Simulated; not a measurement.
# Ag2Cd4B2Se8, r2SCAN: a self-consistent calculation at fixed positions

Program: an electronic-structure code (development build), plane waves with its own PAW datasets. The cell is a known structure type with other elements put in, at an estimated volume. It was generated, and needn't be a real material.

## Input

Lengths are in Å, energies in eV and positions fractional. Keys for the starting density, mixing and convergence are left out.

```yaml
crystal:
  lattice:
    - [8.214425, 0.0, 0.0]
    - [0.0, 7.003278, 0.0]
    - [0.0, 0.0, 6.662167]
  atoms:
    - { symbol: Ag, position: [0.0, 0.33896, 0.50805] }
    - { symbol: Ag, position: [0.5, 0.66104, 0.00805] }
    - { symbol: Cd, position: [0.25226, 0.82638, 0.51089] }
    - { symbol: Cd, position: [0.24774, 0.17362, 0.01089] }
    - { symbol: Cd, position: [0.74774, 0.82638, 0.51089] }
    - { symbol: Cd, position: [0.75226, 0.17362, 0.01089] }
    - { symbol: B, position: [0.5, 0.32571, 0.50781] }
    - { symbol: B, position: [0.0, 0.67429, 0.00781] }
    - { symbol: Se, position: [0.26431, 0.1725, 0.3949] }
    - { symbol: Se, position: [0.23569, 0.8275, 0.8949] }
    - { symbol: Se, position: [0.73569, 0.1725, 0.3949] }
    - { symbol: Se, position: [0.76431, 0.8275, 0.8949] }
    - { symbol: Se, position: [0.0, 0.6778, 0.3619] }
    - { symbol: Se, position: [0.5, 0.3222, 0.8619] }
    - { symbol: Se, position: [0.5, 0.6394, 0.3949] }
    - { symbol: Se, position: [0.0, 0.3606, 0.8949] }
kpoints:
  mp_grid: { grid: [3, 3, 3], shift: [0.0, 0.5, 0.0] }
magnetization:
  spin_polarized: false
scf:
  occupations: { method: cold, width: 0.2141 }
  lower_state_search: "off"
hamiltonian:
  pseudopotentials: { kind: paw }
  xc: r2scan
basis:
  ecutwfc: 500
```

## Result

- Free energy: -92422.6146 eV per cell, -5776.4134 eV per atom (its zero depends on the PAW datasets)
- Energy extrapolated to zero smearing: -92422.6146 eV per cell
- Valence electrons: 252
- k-points at the start of the run: 8
- Spin: not polarised

Electrons near each atom are the smooth valence density's integral over a sphere (radii in Å: Ag 1.40, Cd 1.40, B 1.15, Se 1.40). The spheres may overlap, only waves up to 11 Å⁻¹ are summed, and the values aren't ionic charges.

| Atom | Electrons |
|---|---|
| Ag 1 | 18.15 |
| Ag 2 | 18.15 |
| Cd 3 | 18.89 |
| Cd 4 | 18.89 |
| Cd 5 | 18.89 |
| Cd 6 | 18.89 |
| B 7 | 2.23 |
| B 8 | 2.23 |
| Se 9 | 15.14 |
| Se 10 | 15.14 |
| Se 11 | 15.14 |
| Se 12 | 15.14 |
| Se 13 | 15.17 |
| Se 14 | 15.17 |
| Se 15 | 15.15 |
| Se 16 | 15.15 |

Long-wave Fourier components of the smooth valence density, as its integral over the cell times exp(-iG·r), in electrons:

| h k l | d, Å | Re | Im |
|---|---|---|---|
| 0 1 0 | 7.003 | 8.73 | 0.00 |
| 1 1 0 | 5.329 | 0.00 | -16.8 |
| 1 -1 0 | 5.329 | 0.00 | 16.8 |
| 1 0 1 | 5.174 | -19.5 | 0.28 |
| 1 0 -1 | 5.174 | -19.5 | -0.28 |
| 0 1 1 | 4.827 | -0.52 | -23.0 |
| 0 1 -1 | 4.827 | 0.52 | -23.0 |
| 1 1 1 | 4.162 | 10.8 | -0.87 |
| 1 1 -1 | 4.162 | 10.8 | 0.87 |
| 1 -1 1 | 4.162 | 10.8 | -0.87 |
| 1 -1 -1 | 4.162 | 10.8 | 0.87 |
| 2 0 0 | 4.107 | -28.9 | 0.00 |
| 2 1 0 | 3.543 | -91.6 | 0.00 |
| 2 -1 0 | 3.543 | -91.6 | 0.00 |

This state isn't known to be the ground state.
